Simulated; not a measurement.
# Lu2S4Na2, r2SCAN: a self-consistent calculation at fixed positions

Program: an electronic-structure code (development build), plane waves with its own PAW datasets. The cell is a slab in vacuum. It was generated, and needn't be a real material.

## Input

Lengths are in Å, energies in eV and positions fractional. Keys for the starting density, mixing and convergence are left out.

```yaml
crystal:
  lattice:
    - [6.883773, 0.0, 0.0]
    - [-1.123878, -3.58429, 0.0]
    - [0.0, 0.0, 22.71090239]
  atoms:
    - { symbol: Lu, position: [0.932583, 0.352196, 0.46622655] }
    - { symbol: Lu, position: [0.847377, 0.882079, 0.62573042] }
    - { symbol: S, position: [0.735201, 0.30356, 0.37426959] }
    - { symbol: S, position: [0.687196, 0.722566, 0.50489256] }
    - { symbol: S, position: [0.18976, 0.000373, 0.42830266] }
    - { symbol: S, position: [0.042341, 0.378417, 0.57635103] }
    - { symbol: Na, position: [0.497744, 0.709094, 0.39611805] }
    - { symbol: Na, position: [0.388739, 0.114437, 0.54095167] }
kpoints:
  mp_grid: { grid: [3, 5, 1], shift: [0.0, 0.0, 0.0] }
magnetization:
  spin_polarized: false
scf:
  occupations: { method: fermi_dirac, width: 0.0199 }
  lower_state_search: "off"
hamiltonian:
  pseudopotentials: { kind: paw }
  xc: r2scan
efield:
  axis: 3
  dipole_correction: true
basis:
  ecutwfc: 500
```

## Result

- Free energy: -36096.2221 eV per cell, -4512.0278 eV per atom (its zero depends on the PAW datasets)
- Energy extrapolated to zero smearing: -36096.2152 eV per cell
- Valence electrons: 92
- k-points at the start of the run: 8
- Spin: not polarised

Electrons near each atom are the smooth valence density's integral over a sphere (radii in Å: Lu 1.40, S 1.32, Na 1.40). The spheres may overlap, only waves up to 11 Å⁻¹ are summed, and the values aren't ionic charges.

| Atom | Electrons |
|---|---|
| Lu 1 | 23.02 |
| Lu 2 | 22.91 |
| S 3 | 5.24 |
| S 4 | 5.41 |
| S 5 | 5.32 |
| S 6 | 5.59 |
| Na 7 | 8.45 |
| Na 8 | 8.25 |

Long-wave Fourier components of the smooth valence density, as its integral over the cell times exp(-iG·r), in electrons:

| h k l | d, Å | Re | Im |
|---|---|---|---|
| 0 0 1 | 22.711 | -78.0 | 5.24 |
| 0 0 2 | 11.355 | 44.1 | -4.73 |
| 0 0 3 | 7.570 | -8.38 | -2.82 |
| 1 0 0 | 6.568 | 23.5 | 26.1 |
| 1 0 1 | 6.310 | -28.1 | -9.75 |
| 1 0 -1 | 6.310 | -12.5 | -29.4 |
| 1 0 2 | 5.686 | 22.3 | -7.35 |
| 1 0 -2 | 5.686 | 2.95 | 16.2 |
| 0 0 4 | 5.678 | -12.8 | 13.5 |
| 1 0 3 | 4.961 | -8.69 | 12.0 |
| 1 0 -3 | 4.961 | -1.19 | 6.00 |
| 0 0 5 | 4.542 | 14.2 | -21.3 |
| 1 0 4 | 4.295 | -6.16 | 0.50 |
| 1 0 -4 | 4.295 | 8.26 | -25.3 |

This state isn't known to be the ground state.
